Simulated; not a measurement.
# NiYbBi2O4, PBE: a self-consistent calculation at fixed positions

Program: an electronic-structure code (development build), plane waves with its own PAW datasets. The cell is a known structure type with other elements put in, then strained and with its atoms displaced. It was generated, and needn't be a real material.

## Input

Lengths are in Å, energies in eV and positions fractional. Keys for the starting density, mixing and convergence are left out.

```yaml
crystal:
  lattice:
    - [3.602787, -0.005752, -0.011871]
    - [-0.005752, 3.551208, 0.019719]
    - [-0.02925, 0.048586, 8.541857]
  atoms:
    - { symbol: Ni, position: [0.994844, 0.008522, 0.509845] }
    - { symbol: Yb, position: [0.041499, 0.009718, 0.989451] }
    - { symbol: Bi, position: [0.498634, 0.517581, 0.756541] }
    - { symbol: Bi, position: [0.485541, 0.523221, 0.245514] }
    - { symbol: O, position: [0.486656, 0.964511, 0.859398] }
    - { symbol: O, position: [0.013258, 0.481245, 0.862073] }
    - { symbol: O, position: [0.495799, 0.969879, 0.135617] }
    - { symbol: O, position: [0.011754, 0.505324, 0.142048] }
kpoints:
  mp_grid: { grid: [5, 5, 2], shift: [0.5, 0.0, 0.0] }
magnetization:
  spin_polarized: false
scf:
  occupations: { method: fermi_dirac }
  lower_state_search: "off"
hamiltonian:
  pseudopotentials: { kind: paw }
  xc: pbe
basis:
  ecutwfc: 420
```

## Result

- Free energy: -46689.3984 eV per cell, -5836.1748 eV per atom (its zero depends on the PAW datasets)
- Energy extrapolated to zero smearing: -46689.2357 eV per cell
- Valence electrons: 96
- k-points at the start of the run: 26
- Spin: not polarised

Electrons near each atom are the smooth valence density's integral over a sphere (radii in Å: Ni 1.38, Yb 1.40, Bi 1.40, O 0.95). The spheres may overlap, only waves up to 11 Å⁻¹ are summed, and the values aren't ionic charges.

| Atom | Electrons |
|---|---|
| Ni 1 | 17.07 |
| Yb 2 | 23.12 |
| Bi 3 | 13.65 |
| Bi 4 | 13.62 |
| O 5 | 6.08 |
| O 6 | 6.01 |
| O 7 | 6.02 |
| O 8 | 5.96 |

Long-wave Fourier components of the smooth valence density, as its integral over the cell times exp(-iG·r), in electrons:

| h k l | d, Å | Re | Im |
|---|---|---|---|
| 0 0 1 | 8.541 | 21.1 | 2.57 |
| 0 0 2 | 4.271 | 10.1 | 0.87 |
| 1 0 0 | 3.603 | 13.7 | -6.43 |
| 0 1 0 | 3.551 | 14.2 | 2.03 |
| 1 0 -1 | 3.328 | 2.30 | -7.60 |
| 1 0 1 | 3.312 | 1.92 | -3.98 |
| 0 1 1 | 3.292 | 3.55 | 2.96 |
| 0 1 -1 | 3.266 | 1.88 | -1.38 |
| 0 0 3 | 2.847 | -13.9 | 5.58 |
| 1 0 -2 | 2.763 | 41.3 | -2.95 |
| 0 1 2 | 2.746 | 43.3 | -3.42 |
| 1 0 2 | 2.745 | 42.7 | -2.42 |
| 0 1 -2 | 2.716 | 41.8 | -3.68 |
| 1 -1 0 | 2.533 | 23.6 | 2.54 |

This state isn't known to be the ground state.
